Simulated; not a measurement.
# TmHg, a composed functional: a self-consistent calculation at fixed positions

Program: an electronic-structure code (development build), plane waves with its own PAW datasets. The cell is a known structure type with other elements put in, at an estimated volume. It was generated, and needn't be a real material.

## Input

Lengths are in Å, energies in eV and positions fractional. Keys for the starting density, mixing and convergence are left out.

```yaml
crystal:
  lattice:
    - [3.669427, 0.0, 0.0]
    - [0.0, 3.669427, 0.0]
    - [0.0, 0.0, 3.669427]
  atoms:
    - { symbol: Tm, position: [0.0, 0.0, 0.0] }
    - { symbol: Hg, position: [0.5, 0.5, 0.5] }
kpoints:
  mp_grid: { grid: [3, 3, 3], shift: [0, 0, 0] }
magnetization:
  spin_polarized: false
scf:
  occupations: { method: fermi_dirac }
hamiltonian:
  pseudopotentials: { kind: paw }
  xc:
    exchange: pbe
    correlation: pbe
    exx: { coeff: 0.287, omega: 0.331 }
basis:
  ecutwfc: 420
```

## Result

The hybrid ran on the mesh above. Its free energy and density were then corrected to a 5×5×5 mesh, by adding the change that a PBE run showed between the two meshes.

- Free energy: -26727.0568 eV per cell, -13363.5284 eV per atom (its zero depends on the PAW datasets)
- Valence electrons: 43
- Spin: not polarised

Electrons near each atom are the smooth valence density's integral over a sphere (radii in Å: Tm 1.40, Hg 1.40). The spheres may overlap, only waves up to 11 Å⁻¹ are summed, and the values aren't ionic charges.

| Atom | Electrons |
|---|---|
| Tm 1 | 20.75 |
| Hg 2 | 18.69 |

Long-wave Fourier components of the smooth valence density, as its integral over the cell times exp(-iG·r), in electrons:

| h k l | d, Å | Re | Im |
|---|---|---|---|
| 0 0 1 | 3.669 | 2.84 | 0.00 |
| 0 1 0 | 3.669 | 2.86 | 0.00 |
| 1 0 0 | 3.669 | 2.84 | 0.00 |
| 0 1 1 | 2.595 | 25.2 | 0.00 |
| 0 1 -1 | 2.595 | 25.2 | 0.00 |
| 1 0 1 | 2.595 | 25.2 | 0.00 |
| 1 0 -1 | 2.595 | 25.2 | 0.00 |
| 1 1 0 | 2.595 | 25.2 | 0.00 |
| 1 -1 0 | 2.595 | 25.2 | 0.00 |
| 1 1 1 | 2.119 | 3.93 | 0.00 |
| 1 1 -1 | 2.119 | 3.93 | 0.00 |
| 1 -1 1 | 2.119 | 3.93 | 0.00 |
| 1 -1 -1 | 2.119 | 3.93 | 0.00 |
| 0 0 2 | 1.835 | 17.2 | 0.00 |

A later search on this cell and these settings reached a state 228 meV per atom lower, so the state above isn't the ground state.
